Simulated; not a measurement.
# AgMg2As2, a composed functional: a self-consistent calculation at fixed positions

Program: an electronic-structure code (development build), plane waves with its own PAW datasets. The cell is a crystal's, with a point defect. It was generated, and needn't be a real material.

## Input

Lengths are in Å, energies in eV and positions fractional. Keys for the starting density, mixing and convergence are left out.

```yaml
crystal:
  lattice:
    - [-3.13323, 0.000749, 3.096586]
    - [3.304352, -0.094695, 3.267707]
    - [-0.095444, 6.265703, -0.093946]
  atoms:
    - { symbol: Ag, position: [0.490238, 0.980937, 0.733203] }
    - { symbol: Mg, position: [0.004074, 0.02046, 0.99744] }
    - { symbol: Mg, position: [0.476929, 0.502728, 0.496646] }
    - { symbol: As, position: [0.010616, 0.037511, 0.522741] }
    - { symbol: As, position: [0.48125, 0.503674, 0.994662] }
kpoints:
  mp_grid: { grid: [4, 4, 3], shift: [0.5, 0.0, 0.0] }
magnetization:
  spin_polarized: false
scf:
  occupations: { method: fermi_dirac }
  lower_state_search: "off"
hamiltonian:
  pseudopotentials: { kind: paw }
  xc:
    exchange: { pbe: { weight: 1.0, kappa: 0.981, mu: 0.2087 } }
    correlation: { pbe: { weight: 1.0, beta: 0.0737 } }
basis:
  ecutwfc: 420
```

## Result

- Free energy: -21129.9342 eV per cell, -4225.9868 eV per atom (its zero depends on the PAW datasets)
- Energy extrapolated to zero smearing: -21129.8914 eV per cell
- Valence electrons: 69
- k-points at the start of the run: 24
- Spin: not polarised

Electrons near each atom are the smooth valence density's integral over a sphere (radii in Å: Ag 1.40, Mg 1.40, As 1.40). The spheres may overlap, only waves up to 11 Å⁻¹ are summed, and the values aren't ionic charges.

| Atom | Electrons |
|---|---|
| Ag 1 | 18.23 |
| Mg 2 | 8.69 |
| Mg 3 | 8.71 |
| As 4 | 13.94 |
| As 5 | 13.82 |

Long-wave Fourier components of the smooth valence density, as its integral over the cell times exp(-iG·r), in electrons:

| h k l | d, Å | Re | Im |
|---|---|---|---|
| 0 0 1 | 6.262 | -1.67 | 19.4 |
| 0 1 0 | 4.644 | 15.2 | -1.64 |
| 1 0 0 | 4.405 | -15.3 | -4.61 |
| 0 1 -1 | 3.807 | -7.46 | -14.3 |
| 0 1 1 | 3.658 | -9.85 | 17.1 |
| 1 0 -1 | 3.603 | -6.65 | 12.9 |
| 1 0 1 | 3.603 | -4.66 | -12.1 |
| 1 -1 0 | 3.214 | 21.8 | 5.92 |
| 1 1 0 | 3.178 | 21.6 | -4.69 |
| 0 0 2 | 3.131 | 21.7 | -4.38 |
| 1 -1 1 | 2.894 | 0.48 | -11.2 |
| 1 1 -1 | 2.867 | -0.91 | 12.3 |
| 1 -1 -1 | 2.827 | 2.40 | 9.49 |
| 1 1 1 | 2.802 | 4.25 | -8.01 |

This state isn't known to be the ground state.
